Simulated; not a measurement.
# F7H6K2, PBE: a self-consistent calculation at fixed positions

Program: an electronic-structure code (development build), plane waves with its own PAW datasets. The cell is a crystal's, with a point defect. It was generated, and needn't be a real material.

## Input

Lengths are in Å, energies in eV and positions fractional. Keys for the starting density, mixing and convergence are left out.

```yaml
crystal:
  lattice:
    - [3.685046, 2.238782, 3.854707]
    - [-3.660328, 2.191873, 3.856946]
    - [-0.028266, -4.361011, 3.817765]
  atoms:
    - { symbol: F, position: [0.569802, 0.927225, 0.250881] }
    - { symbol: F, position: [0.245853, 0.573218, 0.935307] }
    - { symbol: F, position: [0.925332, 0.250169, 0.571552] }
    - { symbol: F, position: [0.429638, 0.071462, 0.753594] }
    - { symbol: F, position: [0.077086, 0.75594, 0.430067] }
    - { symbol: H, position: [0.452937, 0.037711, 0.253251] }
    - { symbol: H, position: [0.244854, 0.454939, 0.045596] }
    - { symbol: H, position: [0.048242, 0.250914, 0.449645] }
    - { symbol: H, position: [0.54269, 0.957549, 0.749704] }
    - { symbol: H, position: [0.751147, 0.551092, 0.958256] }
    - { symbol: H, position: [0.95443, 0.752982, 0.541923] }
    - { symbol: F, position: [0.254529, 0.246152, 0.249044] }
    - { symbol: F, position: [0.748482, 0.749705, 0.746391] }
    - { symbol: K, position: [0.006061, 0.995683, 0.001224] }
    - { symbol: K, position: [0.501361, 0.503882, 0.50167] }
kpoints:
  mp_grid: { grid: [3, 3, 3], shift: [0.0, 0.5, 0.5] }
magnetization:
  spin_polarized: false
scf:
  occupations: { method: fermi_dirac }
  lower_state_search: "off"
hamiltonian:
  pseudopotentials: { kind: paw }
  xc: pbe
total_charge: 1
basis:
  ecutwfc: 420
```

## Result

- Free energy: -8834.5432 eV per cell, -588.9695 eV per atom (its zero depends on the PAW datasets)
- Energy extrapolated to zero smearing: -8834.5422 eV per cell
- Valence electrons: 72
- k-points at the start of the run: 14
- Spin: not polarised

Electrons near each atom are the smooth valence density's integral over a sphere (radii in Å: F 0.96, H 0.66, K 1.40). The spheres may overlap, only waves up to 11 Å⁻¹ are summed, and the values aren't ionic charges.

| Atom | Electrons |
|---|---|
| F 1 | 6.92 |
| F 2 | 6.89 |
| F 3 | 6.84 |
| F 4 | 6.91 |
| F 5 | 6.87 |
| H 6 | 1.57 |
| H 7 | 1.46 |
| H 8 | 1.17 |
| H 9 | 1.57 |
| H 10 | 0.30 |
| H 11 | 1.31 |
| F 12 | 6.72 |
| F 13 | 6.57 |
| K 14 | 7.81 |
| K 15 | 7.81 |

Long-wave Fourier components of the smooth valence density, as its integral over the cell times exp(-iG·r), in electrons:

| h k l | d, Å | Re | Im |
|---|---|---|---|
| 0 0 1 | 5.683 | -6.08 | 2.54 |
| 1 0 0 | 5.639 | -0.28 | -7.34 |
| 0 1 0 | 5.596 | 6.58 | 3.26 |
| 1 1 0 | 4.360 | -5.54 | 5.30 |
| 0 1 1 | 4.286 | 3.25 | -0.26 |
| 1 0 1 | 4.263 | -6.18 | -6.27 |
| 1 1 1 | 3.843 | -0.57 | 6.62 |
| 1 0 -1 | 3.785 | 9.01 | -6.28 |
| 0 1 -1 | 3.744 | 9.35 | 4.83 |
| 1 -1 0 | 3.672 | 7.80 | 4.88 |
| 1 1 -1 | 3.172 | -4.96 | 4.11 |
| 1 -1 -1 | 3.100 | -0.26 | 5.53 |
| 1 -1 1 | 3.069 | 4.14 | 3.02 |
| 0 0 2 | 2.841 | -0.72 | 3.73 |

This state isn't known to be the ground state.
